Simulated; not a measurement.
# Hg2Sn2Cu4S8, r2SCAN: a self-consistent calculation at fixed positions

Program: an electronic-structure code (development build), plane waves with its own PAW datasets. The cell is a slab in vacuum. It was generated, and needn't be a real material.

## Input

Lengths are in Å, energies in eV and positions fractional. Keys for the starting density, mixing and convergence are left out.

```yaml
crystal:
  lattice:
    - [5.637772, 0.0, 0.0]
    - [2.937204, -6.12202, 0.0]
    - [0.0, 0.0, 26.16938092]
  atoms:
    - { symbol: Hg, position: [0.983263, 0.076417, 0.34923756] }
    - { symbol: Hg, position: [0.715103, 0.487445, 0.53307718] }
    - { symbol: Sn, position: [0.361676, 0.279019, 0.44293441] }
    - { symbol: Sn, position: [0.159308, 0.682432, 0.6290118] }
    - { symbol: Cu, position: [0.081465, 0.891103, 0.49774778] }
    - { symbol: Cu, position: [0.869733, 0.296707, 0.67519293] }
    - { symbol: Cu, position: [0.656799, 0.648491, 0.3964573] }
    - { symbol: Cu, position: [0.454314, 0.083657, 0.58460505] }
    - { symbol: S, position: [0.450515, 0.581643, 0.45956507] }
    - { symbol: S, position: [0.201295, 0.021632, 0.64563789] }
    - { symbol: S, position: [0.396484, 0.754805, 0.32480707] }
    - { symbol: S, position: [0.15734, 0.162573, 0.51126262] }
    - { symbol: S, position: [0.067683, 0.402063, 0.37027297] }
    - { symbol: S, position: [0.876933, 0.782456, 0.56215971] }
    - { symbol: S, position: [0.729528, 0.984016, 0.42151247] }
    - { symbol: S, position: [0.575537, 0.368278, 0.61168037] }
kpoints:
  mp_grid: { grid: [4, 3, 1], shift: [0.0, 0.5, 0.0] }
magnetization:
  spin_polarized: false
scf:
  occupations: { method: cold, width: 0.1056 }
  lower_state_search: "off"
hamiltonian:
  pseudopotentials: { kind: paw }
  xc: r2scan
efield:
  axis: 3
  dipole_correction: true
basis:
  ecutwfc: 500
```

## Result

- Free energy: -73504.4697 eV per cell, -4594.0294 eV per atom (its zero depends on the PAW datasets)
- Energy extrapolated to zero smearing: -73504.4753 eV per cell
- Valence electrons: 192
- k-points at the start of the run: 7
- Spin: not polarised

Electrons near each atom are the smooth valence density's integral over a sphere (radii in Å: Hg 1.40, Sn 1.40, Cu 1.40, S 1.32). The spheres may overlap, only waves up to 11 Å⁻¹ are summed, and the values aren't ionic charges.

| Atom | Electrons |
|---|---|
| Hg 1 | 18.53 |
| Hg 2 | 18.71 |
| Sn 3 | 12.49 |
| Sn 4 | 12.35 |
| Cu 5 | 18.67 |
| Cu 6 | 18.48 |
| Cu 7 | 18.69 |
| Cu 8 | 18.46 |
| S 9 | 5.59 |
| S 10 | 5.45 |
| S 11 | 5.13 |
| S 12 | 5.54 |
| S 13 | 5.34 |
| S 14 | 5.48 |
| S 15 | 5.42 |
| S 16 | 5.44 |

Long-wave Fourier components of the smooth valence density, as its integral over the cell times exp(-iG·r), in electrons:

| h k l | d, Å | Re | Im |
|---|---|---|---|
| 0 0 1 | 26.169 | -150 | 5.15 |
| 0 0 2 | 13.085 | 56.4 | -5.08 |
| 0 0 3 | 8.723 | 19.0 | 1.36 |
| 0 0 4 | 6.542 | -35.2 | -0.88 |
| 0 1 0 | 6.122 | 6.39 | -9.20 |
| 0 1 1 | 5.961 | 10.3 | -3.43 |
| 0 1 -1 | 5.961 | -18.8 | 7.79 |
| 0 1 2 | 5.545 | -14.3 | 12.5 |
| 0 1 -2 | 5.545 | 13.7 | 9.18 |
| 0 0 5 | 5.234 | 7.40 | 7.25 |
| 1 1 0 | 5.158 | 24.6 | -32.4 |
| 1 0 0 | 5.083 | 11.2 | 9.01 |
| 1 1 1 | 5.061 | -18.8 | 19.4 |
| 1 1 -1 | 5.061 | -9.51 | 18.8 |

This state isn't known to be the ground state.
